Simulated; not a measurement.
# Ga2Be2Na2, a composed functional: a self-consistent calculation at fixed positions

Program: an electronic-structure code (development build), plane waves with its own PAW datasets. The cell is a known structure type with other elements put in, at an estimated volume. It was generated, and needn't be a real material.

## Input

Lengths are in Å, energies in eV and positions fractional. Keys for the starting density, mixing and convergence are left out.

```yaml
crystal:
  lattice:
    - [3.886805, 0.0, 0.0]
    - [-1.943402, 3.366072, 0.0]
    - [0.0, 0.0, 8.741559]
  atoms:
    - { symbol: Ga, position: [0.3333, 0.6667, 0.25] }
    - { symbol: Ga, position: [0.6666, 0.3333, 0.75] }
    - { symbol: Be, position: [0.3333, 0.6667, 0.75] }
    - { symbol: Be, position: [0.6666, 0.3333, 0.25] }
    - { symbol: Na, position: [0.0, 0.0, 0.0] }
    - { symbol: Na, position: [0.0, 0.0, 0.5] }
kpoints:
  mp_grid: { grid: [5, 5, 2], shift: [0.0, 0.0, 0.0] }
magnetization:
  spin_polarized: false
scf:
  occupations: { method: fermi_dirac }
  lower_state_search: "off"
hamiltonian:
  pseudopotentials: { kind: paw }
  xc: { exchange: rpw86, correlation: pbe }
basis:
  ecutwfc: 420
```

## Result

- Free energy: -10805.1136 eV per cell, -1800.8523 eV per atom (its zero depends on the PAW datasets)
- Energy extrapolated to zero smearing: -10805.0531 eV per cell
- Valence electrons: 48
- k-points at the start of the run: 18
- Spin: not polarised

Electrons near each atom are the smooth valence density's integral over a sphere (radii in Å: Ga 1.40, Be 1.31, Na 1.40). The spheres may overlap, only waves up to 11 Å⁻¹ are summed, and the values aren't ionic charges.

| Atom | Electrons |
|---|---|
| Ga 1 | 12.13 |
| Ga 2 | 12.13 |
| Be 3 | 1.86 |
| Be 4 | 1.86 |
| Na 5 | 8.33 |
| Na 6 | 8.33 |

Long-wave Fourier components of the smooth valence density, as its integral over the cell times exp(-iG·r), in electrons:

| h k l | d, Å | Re | Im |
|---|---|---|---|
| 0 0 2 | 4.371 | -8.79 | 0.00 |
| 0 1 0 | 3.366 | 3.58 | 0.00 |
| 1 0 0 | 3.366 | 3.57 | 0.00 |
| 1 -1 0 | 3.366 | 3.57 | 0.00 |
| 0 1 1 | 3.141 | 15.0 | 0.00 |
| 0 1 -1 | 3.141 | -15.0 | 0.00 |
| 1 0 1 | 3.141 | -15.0 | 0.00 |
| 1 0 -1 | 3.141 | 15.0 | 0.00 |
| 1 -1 1 | 3.141 | 15.0 | 0.00 |
| 1 -1 -1 | 3.141 | -15.0 | 0.00 |
| 0 1 2 | 2.667 | 21.4 | 0.00 |
| 0 1 -2 | 2.667 | 21.4 | 0.00 |
| 1 0 2 | 2.667 | 21.5 | 0.00 |
| 1 0 -2 | 2.667 | 21.5 | 0.00 |

This state isn't known to be the ground state.
